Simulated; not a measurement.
# Zn3Mg, a composed functional: a self-consistent calculation at fixed positions

Program: an electronic-structure code (development build), plane waves with its own PAW datasets. The cell is a crystal's, with a point defect. It was generated, and needn't be a real material.

## Input

Lengths are in Å, energies in eV and positions fractional. Keys for the starting density, mixing and convergence are left out.

```yaml
crystal:
  lattice:
    - [-0.011361, 2.950588, 2.898198]
    - [2.917144, 0.001431, 2.885406]
    - [2.934324, 2.954976, -0.01575]
  atoms:
    - { symbol: Zn, position: [0.311387, 0.23065, 0.241897] }
    - { symbol: Mg, position: [0.733521, 0.761269, 0.718797] }
    - { symbol: Zn, position: [0.030394, 0.980838, 0.996888] }
    - { symbol: Zn, position: [0.469006, 0.465581, 0.575356] }
kpoints:
  mp_grid: { grid: [5, 5, 5], shift: [0.5, 0.5, 0.5] }
magnetization:
  spin_polarized: false
scf:
  occupations: { method: fermi_dirac, width: 0.0128 }
  lower_state_search: "off"
hamiltonian:
  pseudopotentials: { kind: paw }
  xc: { exchange: r2scan, correlation: pbe }
basis:
  ecutwfc: 500
```

## Result

- Free energy: -11900.2121 eV per cell, -2975.0530 eV per atom (its zero depends on the PAW datasets)
- Energy extrapolated to zero smearing: -11900.2118 eV per cell
- Valence electrons: 46
- k-points at the start of the run: 63
- Spin: not polarised

Electrons near each atom are the smooth valence density's integral over a sphere (radii in Å: Zn 1.40, Mg 1.40). The spheres may overlap, only waves up to 11 Å⁻¹ are summed, and the values aren't ionic charges.

| Atom | Electrons |
|---|---|
| Zn 1 | 11.83 |
| Mg 2 | 9.51 |
| Zn 3 | 11.76 |
| Zn 4 | 11.76 |

Long-wave Fourier components of the smooth valence density, as its integral over the cell times exp(-iG·r), in electrons:

| h k l | d, Å | Re | Im |
|---|---|---|---|
| 0 0 1 | 3.395 | -0.02 | 2.63 |
| 1 0 0 | 3.388 | -4.19 | -4.37 |
| 1 1 1 | 3.370 | 3.65 | 1.62 |
| 0 1 0 | 3.368 | 1.79 | -2.34 |
| 1 0 1 | 2.952 | 1.67 | -3.11 |
| 0 1 1 | 2.931 | 1.15 | -3.29 |
| 1 1 0 | 2.900 | 0.89 | 4.69 |
| 1 1 2 | 2.082 | 23.9 | -2.18 |
| 1 -1 0 | 2.078 | 24.2 | -4.30 |
| 1 0 -1 | 2.072 | 23.2 | -0.60 |
| 0 1 -1 | 2.070 | 23.6 | 3.71 |
| 2 1 1 | 2.068 | 23.6 | -2.47 |
| 1 2 1 | 2.051 | 25.0 | 1.76 |
| 1 0 2 | 1.779 | 5.62 | 3.83 |

This state isn't known to be the ground state.
